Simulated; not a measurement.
# Mg2O4H4F, PBE: a self-consistent calculation at fixed positions

Program: an electronic-structure code (development build), plane waves with its own PAW datasets. The cell is a crystal's, with a point defect. It was generated, and needn't be a real material.

## Input

Lengths are in Å, energies in eV and positions fractional. Keys for the starting density, mixing and convergence are left out.

```yaml
crystal:
  lattice:
    - [4.982811, 2.883035, -0.015544]
    - [-1.658332, 2.878522, 0.003596]
    - [-0.014424, -0.002069, 5.019904]
  atoms:
    - { symbol: Mg, position: [0.993498, 0.996073, 0.998675] }
    - { symbol: Mg, position: [0.50905, 0.549762, 0.971263] }
    - { symbol: O, position: [0.151484, 0.484484, 0.784326] }
    - { symbol: O, position: [0.669393, 0.99211, 0.777488] }
    - { symbol: O, position: [0.374784, 0.977759, 0.248711] }
    - { symbol: O, position: [0.822233, 0.477566, 0.212109] }
    - { symbol: H, position: [0.196366, 0.454581, 0.566354] }
    - { symbol: H, position: [0.672417, 0.949774, 0.557419] }
    - { symbol: H, position: [0.323742, 0.014582, 0.452209] }
    - { symbol: H, position: [0.8379, 0.575583, 0.406476] }
    - { symbol: F, position: [0.919337, 0.184635, 0.471698] }
kpoints:
  mp_grid: { grid: [3, 5, 4], shift: [0.5, 0.0, 0.5] }
magnetization:
  spin_polarized: false
scf:
  occupations: { method: fermi_dirac }
  lower_state_search: "off"
hamiltonian:
  pseudopotentials: { kind: paw }
  xc: pbe
basis:
  ecutwfc: 420
```

## Result

- Free energy: -6989.6558 eV per cell, -635.4233 eV per atom (its zero depends on the PAW datasets)
- Energy extrapolated to zero smearing: -6989.5882 eV per cell
- Valence electrons: 55
- k-points at the start of the run: 30
- Spin: not polarised

Electrons near each atom are the smooth valence density's integral over a sphere (radii in Å: Mg 1.40, O 0.95, H 0.66, F 0.96). The spheres may overlap, only waves up to 11 Å⁻¹ are summed, and the values aren't ionic charges.

| Atom | Electrons |
|---|---|
| Mg 1 | 9.09 |
| Mg 2 | 9.24 |
| O 3 | 5.71 |
| O 4 | 5.76 |
| O 5 | 5.71 |
| O 6 | 5.78 |
| H 7 | 0.73 |
| H 8 | 0.75 |
| H 9 | 0.83 |
| H 10 | 0.93 |
| F 11 | 6.69 |

Long-wave Fourier components of the smooth valence density, as its integral over the cell times exp(-iG·r), in electrons:

| h k l | d, Å | Re | Im |
|---|---|---|---|
| 1 0 0 | 5.757 | 4.64 | 5.28 |
| 0 0 1 | 5.020 | 11.2 | 0.41 |
| 1 0 -1 | 3.794 | -5.25 | -0.69 |
| 1 0 1 | 3.773 | -3.25 | -1.43 |
| 0 1 0 | 3.322 | 2.77 | -2.74 |
| 1 1 0 | 2.880 | 7.14 | -5.81 |
| 2 0 0 | 2.878 | 9.05 | 4.28 |
| 1 -1 0 | 2.875 | 2.80 | 8.65 |
| 0 1 1 | 2.773 | -3.79 | 5.10 |
| 0 1 -1 | 2.768 | -2.04 | 8.09 |
| 0 0 2 | 2.510 | 3.39 | 5.36 |
| 2 0 -1 | 2.503 | -5.18 | -4.65 |
| 1 -1 -1 | 2.500 | 24.6 | -5.38 |
| 1 1 -1 | 2.499 | 21.9 | 1.77 |

This state isn't known to be the ground state.
